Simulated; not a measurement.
# Hg6Si2O7, PBEsol: a self-consistent calculation at fixed positions

Program: an electronic-structure code (development build), plane waves with its own PAW datasets. The cell is disordered. It was generated, and needn't be a real material.

## Input

Lengths are in Å, energies in eV and positions fractional. Keys for the starting density, mixing and convergence are left out.

```yaml
crystal:
  lattice:
    - [6.255007, -1.065626, -1.000233]
    - [0.159758, 5.958774, 0.463776]
    - [-1.31024, -1.196516, 7.11939]
  atoms:
    - { symbol: Hg, position: [0.279038, 0.124983, 0.11036] }
    - { symbol: Hg, position: [0.913136, 0.70269, 0.950124] }
    - { symbol: Hg, position: [0.729703, 0.160235, 0.036357] }
    - { symbol: Hg, position: [0.172762, 0.563628, 0.685124] }
    - { symbol: Hg, position: [0.544831, 0.863133, 0.406068] }
    - { symbol: Hg, position: [0.560656, 0.343673, 0.648222] }
    - { symbol: Si, position: [0.147667, 0.511541, 0.28276] }
    - { symbol: Si, position: [0.997692, 0.131499, 0.425302] }
    - { symbol: O, position: [0.703551, 0.350411, 0.356344] }
    - { symbol: O, position: [0.558792, 0.829622, 0.755686] }
    - { symbol: O, position: [0.872208, 0.723454, 0.329614] }
    - { symbol: O, position: [0.462128, 0.442578, 0.964413] }
    - { symbol: O, position: [0.934961, 0.204115, 0.737225] }
    - { symbol: O, position: [0.285793, 0.983013, 0.646469] }
    - { symbol: O, position: [0.440453, 0.786294, 0.006941] }
kpoints:
  mp_grid: { grid: [3, 3, 3], shift: [0.0, 0.5, 0.0] }
magnetization:
  spin_polarized: false
scf:
  occupations: { method: fermi_dirac }
  lower_state_search: "off"
hamiltonian:
  pseudopotentials: { kind: paw }
  xc: pbesol
basis:
  ecutwfc: 420
```

## Result

- Free energy: -87151.7137 eV per cell, -5810.1142 eV per atom (its zero depends on the PAW datasets)
- Energy extrapolated to zero smearing: -87151.5708 eV per cell
- Valence electrons: 170
- k-points at the start of the run: 14
- Spin: not polarised

Electrons near each atom are the smooth valence density's integral over a sphere (radii in Å: Hg 1.40, Si 1.40, O 0.95). The spheres may overlap, only waves up to 11 Å⁻¹ are summed, and the values aren't ionic charges.

| Atom | Electrons |
|---|---|
| Hg 1 | 18.40 |
| Hg 2 | 18.42 |
| Hg 3 | 18.38 |
| Hg 4 | 18.35 |
| Hg 5 | 18.35 |
| Hg 6 | 18.34 |
| Si 7 | 2.75 |
| Si 8 | 2.68 |
| O 9 | 5.29 |
| O 10 | 5.27 |
| O 11 | 5.30 |
| O 12 | 5.27 |
| O 13 | 5.30 |
| O 14 | 5.29 |
| O 15 | 5.25 |

Long-wave Fourier components of the smooth valence density, as the integral over the cell of the density times exp(-iG·r), in electrons:

| h k l | d, Å | Re | Im |
|---|---|---|---|
| 0 0 1 | 6.930 | 13.7 | 14.1 |
| 1 0 0 | 6.022 | -20.5 | 7.77 |
| 0 1 0 | 5.847 | 2.89 | -2.10 |
| 1 0 -1 | 5.487 | 7.92 | 1.38 |
| 0 1 -1 | 4.828 | 11.9 | 18.8 |
| 1 -1 0 | 4.656 | -18.1 | -9.09 |
| 0 1 1 | 4.179 | 7.58 | -31.0 |
| 1 -1 -1 | 4.119 | 9.64 | -7.61 |
| 1 0 1 | 3.966 | 21.4 | 8.36 |
| 1 1 -1 | 3.893 | 16.6 | -8.01 |
| 1 1 0 | 3.849 | -8.79 | 13.0 |
| 1 -1 1 | 3.652 | 5.03 | -20.0 |
| 1 0 -2 | 3.525 | 22.3 | 10.3 |
| 0 0 2 | 3.465 | 12.0 | -15.3 |

This state isn't known to be the ground state.
